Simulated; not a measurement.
# As8Pr4Ag4, PBE +U: a self-consistent calculation at fixed positions

Program: an electronic-structure code (development build), plane waves with its own PAW datasets. The cell is strained, with displaced atoms. It was generated, and needn't be a real material.

## Input

Lengths are in Å, energies in eV and positions fractional. Keys for the starting density, mixing and convergence are left out.

```yaml
crystal:
  lattice:
    - [21.999976, -0.12979, -0.246763]
    - [-0.024738, 4.058934, -0.04867]
    - [-0.047754, -0.049415, 4.180657]
  atoms:
    - { symbol: As, position: [0.993538, 0.191376, 0.220242] }
    - { symbol: As, position: [0.492144, 0.72996, 0.712618] }
    - { symbol: As, position: [0.511742, 0.19794, 0.222627] }
    - { symbol: As, position: [0.98464, 0.71393, 0.769312] }
    - { symbol: Pr, position: [0.108909, 0.268197, 0.672128] }
    - { symbol: Pr, position: [0.384673, 0.739655, 0.220123] }
    - { symbol: Pr, position: [0.622586, 0.269646, 0.779662] }
    - { symbol: Pr, position: [0.890168, 0.749043, 0.257621] }
    - { symbol: Ag, position: [0.24426, 0.230343, 0.193461] }
    - { symbol: Ag, position: [0.242136, 0.747842, 0.74661] }
    - { symbol: Ag, position: [0.746114, 0.238692, 0.244765] }
    - { symbol: Ag, position: [0.742789, 0.748157, 0.793747] }
    - { symbol: As, position: [0.342826, 0.236072, 0.754432] }
    - { symbol: As, position: [0.161931, 0.724593, 0.266855] }
    - { symbol: As, position: [0.835074, 0.247242, 0.767886] }
    - { symbol: As, position: [0.662203, 0.828077, 0.293573] }
kpoints:
  mp_grid: { grid: [1, 5, 4], shift: [0.5, 0.5, 0.0] }
magnetization:
  spin_polarized: false
scf:
  occupations: { method: fermi_dirac, width: 0.0734 }
hamiltonian:
  pseudopotentials: { kind: paw }
  xc: pbe
  hubbard:
    projectors: all-electron-ortho-atomic
    sites: [{ species: Pr, l: f, u_eff: 2.46 }]
basis:
  ecutwfc: 420
```

## Result

- Free energy: -96952.6036 eV per cell, -6059.5377 eV per atom (its zero depends on the PAW datasets)
- Energy extrapolated to zero smearing: -96952.5716 eV per cell
- Valence electrons: 248
- k-points at the start of the run: 11
- Spin: not polarised

Electrons near each atom are the smooth valence density's integral over a sphere (radii in Å: As 1.40, Pr 1.40, Ag 1.40). The spheres may overlap, only waves up to 11 Å⁻¹ are summed, and the values aren't ionic charges.

| Atom | Electrons |
|---|---|
| As 1 | 13.94 |
| As 2 | 13.82 |
| As 3 | 13.81 |
| As 4 | 13.95 |
| Pr 5 | 10.34 |
| Pr 6 | 10.36 |
| Pr 7 | 10.39 |
| Pr 8 | 10.41 |
| Ag 9 | 18.05 |
| Ag 10 | 18.06 |
| Ag 11 | 18.14 |
| Ag 12 | 18.09 |
| As 13 | 14.03 |
| As 14 | 14.16 |
| As 15 | 14.01 |
| As 16 | 14.21 |

Eigenvalues of the Hubbard occupation matrices (for one spin):

- Pr 5 4f: 0.01 0.01 0.02 0.02 0.03 0.03 0.98
- Pr 6 4f: 0.01 0.01 0.02 0.02 0.02 0.03 0.98
- Pr 7 4f: 0.01 0.01 0.01 0.02 0.03 0.03 0.98
- Pr 8 4f: 0.01 0.01 0.02 0.02 0.03 0.03 0.95

Long-wave Fourier components of the smooth valence density, as its integral over the cell times exp(-iG·r), in electrons:

| h k l | d, Å | Re | Im |
|---|---|---|---|
| 1 0 0 | 21.994 | 0.69 | 3.29 |
| 2 0 0 | 10.997 | -35.0 | -2.33 |
| 3 0 0 | 7.332 | 2.07 | 3.47 |
| 4 0 0 | 5.499 | 47.1 | 18.1 |
| 5 0 0 | 4.399 | 1.19 | 8.97 |
| 0 0 1 | 4.179 | 8.53 | -0.16 |
| 1 0 -1 | 4.123 | -0.09 | 2.66 |
| 1 0 1 | 4.088 | 1.11 | 0.46 |
| 0 1 0 | 4.058 | 9.00 | -0.21 |
| 1 -1 0 | 3.999 | -7.60 | 4.68 |
| 1 1 0 | 3.982 | -1.83 | 6.09 |
| 2 0 -1 | 3.936 | 9.86 | 8.94 |
| 2 0 1 | 3.877 | -21.6 | 6.52 |
| 2 -1 0 | 3.822 | -8.94 | -3.73 |

This state isn't known to be the ground state.
